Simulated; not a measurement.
# Pb2Os2Dy6, PBE: a self-consistent calculation at fixed positions

Program: an electronic-structure code (development build), plane waves with its own PAW datasets. The cell is a known structure type with other elements put in, at an estimated volume. It was generated, and needn't be a real material.

## Input

Lengths are in Å, energies in eV and positions fractional. Keys for the starting density, mixing and convergence are left out.

```yaml
crystal:
  lattice:
    - [10.04762163, 0.0, 0.0]
    - [0.0, 5.02381082, 0.0]
    - [0.0, 0.0, 5.02381082]
  atoms:
    - { symbol: Pb, position: [0.25, 0.5, 0.5], spin: 0.0 }
    - { symbol: Pb, position: [0.75, 0.5, 0.5], spin: 0.0 }
    - { symbol: Os, position: [0.0, 0.0, 0.0], spin: 2.0 }
    - { symbol: Os, position: [0.5, 0.0, 0.0], spin: -2.0 }
    - { symbol: Dy, position: [0.0, 0.5, 0.5], spin: 5.0 }
    - { symbol: Dy, position: [0.5, 0.5, 0.5], spin: -5.0 }
    - { symbol: Dy, position: [0.25, 0.0, 0.5], spin: 5.0 }
    - { symbol: Dy, position: [0.75, 0.0, 0.5], spin: -5.0 }
    - { symbol: Dy, position: [0.25, 0.5, 0.0], spin: 5.0 }
    - { symbol: Dy, position: [0.75, 0.5, 0.0], spin: -5.0 }
kpoints:
  mp_grid: { grid: [2, 4, 4], shift: [0.5, 0.0, 0.0] }
magnetization:
  spin_polarized: true
scf:
  occupations: { method: fermi_dirac }
hamiltonian:
  pseudopotentials: { kind: paw }
  xc: pbe
basis:
  ecutwfc: 420
```

## Result

- Free energy: -110194.4875 eV per cell, -11019.4487 eV per atom (its zero depends on the PAW datasets)
- Energy extrapolated to zero smearing: -110193.9440 eV per cell
- Valence electrons: 180
- k-points at the start of the run: 16 (the crystal's symmetry wasn't imposed)
- Spin: collinear
- Total spin moment of the cell: about 0.0 μB

Electrons near each atom are the smooth valence density's integral over a sphere (radii in Å: Pb 1.40, Os 1.40, Dy 1.40). The spheres may overlap, only waves up to 11 Å⁻¹ are summed, and the values aren't ionic charges. The spin moments are the program's own, from other spheres that don't overlap.

| Atom | Electrons | Spin moment, μB |
|---|---|---|
| Pb 1 | 13.25 | 0.00 |
| Pb 2 | 13.25 | 0.00 |
| Os 3 | 14.35 | -0.05 |
| Os 4 | 14.35 | 0.05 |
| Dy 5 | 18.16 | 4.62 |
| Dy 6 | 18.16 | -4.62 |
| Dy 7 | 18.16 | 4.62 |
| Dy 8 | 18.16 | -4.62 |
| Dy 9 | 18.16 | 4.63 |
| Dy 10 | 18.16 | -4.63 |

Long-wave Fourier components of the smooth valence density, as its integral over the cell times exp(-iG·r), in electrons:

| h k l | d, Å | Re | Im |
|---|---|---|---|
| 0 0 1 | 5.024 | -28.9 | 0.00 |
| 0 1 0 | 5.024 | -28.9 | 0.00 |
| 2 0 0 | 5.024 | -28.9 | 0.00 |
| 0 1 1 | 3.552 | 10.9 | 0.00 |
| 0 1 -1 | 3.552 | 10.9 | 0.00 |
| 2 0 1 | 3.552 | 10.9 | 0.00 |
| 2 0 -1 | 3.552 | 10.9 | 0.00 |
| 2 1 0 | 3.552 | 10.9 | 0.00 |
| 2 -1 0 | 3.552 | 10.9 | 0.00 |
| 2 1 1 | 2.901 | 76.6 | 0.00 |
| 2 1 -1 | 2.901 | 76.6 | 0.00 |
| 2 -1 1 | 2.901 | 76.6 | 0.00 |
| 2 -1 -1 | 2.901 | 76.6 | 0.00 |
| 0 0 2 | 2.512 | 92.2 | 0.00 |

A later search on this cell and these settings reached a state 2.5 meV per atom lower, so the state above isn't the ground state. An open f shell has many self-consistent states, and a run often ends in a higher one.
